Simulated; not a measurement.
# TiSb, r2SCAN +U: a self-consistent calculation at fixed positions

Program: an electronic-structure code (development build), plane waves with its own PAW datasets. The cell is a known structure type with other elements put in, at an estimated volume. It was generated, and needn't be a real material.

## Input

Lengths are in Å, energies in eV and positions fractional. Keys for the starting density, mixing and convergence are left out.

```yaml
crystal:
  lattice:
    - [0.0, 2.7851783, 2.7851783]
    - [2.7851783, 0.0, 2.7851783]
    - [2.7851783, 2.7851783, 0.0]
  atoms:
    - { symbol: Ti, position: [0.0, 0.0, 0.0], spin: 1.0 }
    - { symbol: Sb, position: [0.5, 0.5, 0.5] }
kpoints:
  mp_grid: { grid: [6, 6, 6], shift: [0.0, 0.0, 0.0] }
magnetization:
  spin_polarized: true
scf:
  occupations: { method: gaussian, width: 0.0229 }
hamiltonian:
  pseudopotentials: { kind: paw }
  xc: r2scan
  hubbard:
    projectors: all-electron-ortho-atomic
    sites: [{ species: Ti, l: d, u_eff: 1.64 }]
basis:
  ecutwfc: 500
```

## Result

- Free energy: -9002.8719 eV per cell, -4501.4359 eV per atom (its zero depends on the PAW datasets)
- Energy extrapolated to zero smearing: -9002.8718 eV per cell
- Valence electrons: 27
- k-points at the start of the run: 112 (the crystal's symmetry wasn't imposed)
- Spin: collinear
- Total spin moment of the cell: about 1.0 μB

Electrons near each atom are the smooth valence density's integral over a sphere (radii in Å: Ti 1.40, Sb 1.40). The spheres may overlap, only waves up to 11 Å⁻¹ are summed, and the values aren't ionic charges. The spin moments are the program's own, from other spheres that don't overlap.

| Atom | Electrons | Spin moment, μB |
|---|---|---|
| Ti 1 | 10.80 | 0.97 |
| Sb 2 | 13.45 | -0.08 |

Eigenvalues of the Hubbard occupation matrices (spin up; spin down):

- Ti 1 3d: 0.16 0.16 0.29 0.45 0.95; 0.06 0.10 0.10 0.29 0.30

Long-wave Fourier components of the smooth valence density, as the integral over the cell of the density times exp(-iG·r), in electrons:

| h k l | d, Å | Re | Im |
|---|---|---|---|
| 0 0 1 | 3.216 | -1.80 | 0.00 |
| 0 1 0 | 3.216 | -1.80 | 0.00 |
| 1 0 0 | 3.216 | -1.80 | 0.00 |
| 1 1 1 | 3.216 | -1.80 | 0.00 |
| 0 1 1 | 2.785 | 15.3 | 0.00 |
| 1 0 1 | 2.785 | 15.1 | 0.00 |
| 1 1 0 | 2.785 | 15.1 | 0.00 |
| 0 1 -1 | 1.969 | 10.4 | 0.00 |
| 1 0 -1 | 1.969 | 10.5 | 0.00 |
| 1 1 2 | 1.969 | 10.5 | 0.00 |
| 1 2 1 | 1.969 | 10.5 | 0.00 |
| 1 -1 0 | 1.969 | 10.5 | 0.00 |
| 2 1 1 | 1.969 | 10.4 | 0.00 |
| 0 1 2 | 1.679 | -0.69 | 0.00 |

This state isn't known to be the ground state.
